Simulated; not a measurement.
# CCl3H, a composed functional: a self-consistent calculation at fixed positions

Program: an electronic-structure code (development build), plane waves with its own PAW datasets. The system is an isolated atom, molecule or cluster in a periodic box.

## Input

Lengths are in Å, energies in eV and positions fractional. Keys for the starting density, mixing and convergence are left out.

```yaml
crystal:
  lattice:
    - [11.612851, 0.0, 0.0]
    - [0.0, 12.518564, 0.0]
    - [0.0, 0.0, 12.252767]
  atoms:
    - { symbol: C, position: [0.503668795, 0.514328275, 0.530385152] }
    - { symbol: Cl, position: [0.518380862, 0.386686016, 0.594565347] }
    - { symbol: Cl, position: [0.559377535, 0.506224978, 0.395074321] }
    - { symbol: Cl, position: [0.583155446, 0.613313984, 0.604925679] }
    - { symbol: H, position: [0.416844554, 0.536277451, 0.527326616] }
kpoints:
  mp_grid: { grid: [1, 1, 1], shift: [0, 0, 0] }
magnetization:
  spin_polarized: false
scf:
  occupations: { method: fixed }
hamiltonian:
  pseudopotentials: { kind: paw }
  xc: { preset: r2scan0, exx: 0.177 }
basis:
  ecutwfc: 500
```

## Result

- Free energy: -3518.8717 eV per cell, -703.7743 eV per atom (its zero depends on the PAW datasets)
- Valence electrons: 26
- k-points at the start of the run: 1
- Spin: not polarised

Electrons near each atom are the smooth valence density's integral over a sphere (radii in Å: C 1.06, Cl 1.28, H 0.66). The spheres may overlap, only waves up to 11 Å⁻¹ are summed, and the values aren't ionic charges.

| Atom | Electrons |
|---|---|
| C 1 | 4.25 |
| Cl 2 | 6.33 |
| Cl 3 | 6.34 |
| Cl 4 | 6.32 |
| H 5 | 0.94 |

Long-wave Fourier components of the smooth valence density, as its integral over the cell times exp(-iG·r), in electrons:

| h k l | d, Å | Re | Im |
|---|---|---|---|
| 0 1 0 | 12.519 | -21.6 | 0.79 |
| 0 0 1 | 12.253 | -20.8 | 4.63 |
| 1 0 0 | 11.613 | -23.3 | 6.23 |
| 0 1 1 | 8.757 | 17.3 | -3.18 |
| 0 1 -1 | 8.757 | 17.6 | 2.10 |
| 1 1 0 | 8.514 | 17.8 | -5.24 |
| 1 -1 0 | 8.514 | 21.0 | -4.82 |
| 1 0 1 | 8.429 | 17.8 | -8.82 |
| 1 0 -1 | 8.429 | 19.6 | -0.58 |
| 1 1 1 | 6.992 | -14.3 | 5.34 |
| 1 1 -1 | 6.992 | -14.7 | 2.40 |
| 1 -1 1 | 6.992 | -16.4 | 6.93 |
| 1 -1 -1 | 6.992 | -17.3 | 0.44 |
| 0 2 0 | 6.259 | 11.7 | -1.39 |

This state isn't known to be the ground state.
